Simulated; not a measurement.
# Nd2Cr2, r2SCAN: a self-consistent calculation at fixed positions

Program: an electronic-structure code (development build), plane waves with its own PAW datasets. The cell is a known structure type with other elements put in, at an estimated volume. It was generated, and needn't be a real material.

## Input

Lengths are in Å, energies in eV and positions fractional. Keys for the starting density, mixing and convergence are left out.

```yaml
crystal:
  lattice:
    - [4.273865, 0.0, 0.0]
    - [2.136933, -5.421269, 0.0]
    - [0.0, 0.0, -4.023771]
  atoms:
    - { symbol: Nd, position: [0.35806, 0.28388, 0.75] }
    - { symbol: Nd, position: [0.64194, 0.71612, 0.25] }
    - { symbol: Cr, position: [0.07009, 0.85982, 0.75] }
    - { symbol: Cr, position: [0.92991, 0.14018, 0.25] }
kpoints:
  mp_grid: { grid: [5, 4, 5], shift: [0.0, 0.0, 0.0] }
magnetization:
  spin_polarized: false
scf:
  occupations: { method: fermi_dirac }
  lower_state_search: standard
hamiltonian:
  pseudopotentials: { kind: paw }
  xc: r2scan
basis:
  ecutwfc: 500
```

## Result

- Free energy: -21446.7452 eV per cell, -5361.6863 eV per atom (its zero depends on the PAW datasets)
- Energy extrapolated to zero smearing: -21446.3738 eV per cell
- Valence electrons: 56
- k-points at the start of the run: 51 (the crystal's symmetry wasn't imposed)
- Spin: not polarised

Electrons near each atom are the smooth valence density's integral over a sphere (radii in Å: Nd 1.40, Cr 1.40). The spheres may overlap, only waves up to 11 Å⁻¹ are summed, and the values aren't ionic charges.

| Atom | Electrons |
|---|---|
| Nd 1 | 11.58 |
| Nd 2 | 11.58 |
| Cr 3 | 13.33 |
| Cr 4 | 13.33 |

Long-wave Fourier components of the smooth valence density, as its integral over the cell times exp(-iG·r), in electrons:

| h k l | d, Å | Re | Im |
|---|---|---|---|
| 0 1 0 | 5.421 | 11.1 | 0.00 |
| 1 1 0 | 3.976 | 8.88 | 0.00 |
| 1 0 0 | 3.976 | 8.88 | 0.00 |
| 0 1 1 | 3.231 | -1.23 | 0.00 |
| 0 1 -1 | 3.231 | 1.23 | 0.00 |
| 1 1 1 | 2.828 | -17.0 | -0.01 |
| 1 1 -1 | 2.828 | 17.0 | -0.01 |
| 1 0 1 | 2.828 | 17.0 | -0.01 |
| 1 0 -1 | 2.828 | -17.0 | -0.01 |
| 1 2 0 | 2.760 | 14.8 | 0.00 |
| 1 -1 0 | 2.760 | 14.8 | 0.00 |
| 0 2 0 | 2.711 | -13.5 | 0.00 |
| 1 2 1 | 2.276 | -18.2 | 0.02 |
| 1 2 -1 | 2.276 | 18.2 | 0.02 |

This state isn't known to be the ground state.
